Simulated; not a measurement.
# Li2Pt2, PBE: a self-consistent calculation at fixed positions

Program: an electronic-structure code (development build), plane waves with its own PAW datasets. The cell is strained, with displaced atoms. It was generated, and needn't be a real material.

## Input

Lengths are in Å, energies in eV and positions fractional. Keys for the starting density, mixing and convergence are left out.

```yaml
crystal:
  lattice:
    - [4.056817, 2.357929, -0.011085]
    - [-1.348984, 2.352234, 0.011966]
    - [2.685047, 0.013943, 4.090288]
  atoms:
    - { symbol: Li, position: [0.442523, 0.244419, 0.417286] }
    - { symbol: Li, position: [0.897117, 0.7403, 0.475069] }
    - { symbol: Pt, position: [0.912792, 0.978207, 0.070655] }
    - { symbol: Pt, position: [0.451168, 0.461337, 0.012858] }
kpoints:
  mp_grid: { grid: [5, 7, 5], shift: [0.0, 0.0, 0.0] }
magnetization:
  spin_polarized: false
scf:
  occupations: { method: fermi_dirac }
  lower_state_search: "off"
hamiltonian:
  pseudopotentials: { kind: paw }
  xc: pbe
basis:
  ecutwfc: 420
```

## Result

- Free energy: -25456.3397 eV per cell, -6364.0849 eV per atom (its zero depends on the PAW datasets)
- Energy extrapolated to zero smearing: -25456.3167 eV per cell
- Valence electrons: 42
- k-points at the start of the run: 88
- Spin: not polarised

Electrons near each atom are the smooth valence density's integral over a sphere (radii in Å: Li 1.40, Pt 1.40). The spheres may overlap, only waves up to 11 Å⁻¹ are summed, and the values aren't ionic charges.

| Atom | Electrons |
|---|---|
| Li 1 | 4.30 |
| Li 2 | 3.63 |
| Pt 3 | 17.23 |
| Pt 4 | 17.17 |

Long-wave Fourier components of the smooth valence density, as its integral over the cell times exp(-iG·r), in electrons:

| h k l | d, Å | Re | Im |
|---|---|---|---|
| 0 0 1 | 4.102 | 21.7 | -8.50 |
| 1 0 0 | 4.082 | -1.68 | 3.58 |
| 1 0 1 | 4.064 | 0.15 | -1.54 |
| 0 1 0 | 2.581 | 0.16 | -0.98 |
| 0 1 -1 | 2.568 | -0.39 | 1.94 |
| 1 0 -1 | 2.368 | -2.99 | 2.70 |
| 1 0 2 | 2.358 | 0.28 | -4.16 |
| 1 1 0 | 2.354 | 11.7 | 12.3 |
| 2 0 1 | 2.346 | 12.8 | 5.93 |
| 1 -1 1 | 2.342 | 14.0 | 1.89 |
| 0 0 2 | 2.051 | 12.6 | -4.33 |
| 1 1 1 | 2.046 | 14.8 | 2.64 |
| 1 -1 0 | 2.043 | 13.9 | 0.42 |
| 2 0 0 | 2.041 | 9.90 | 12.1 |

This state isn't known to be the ground state.
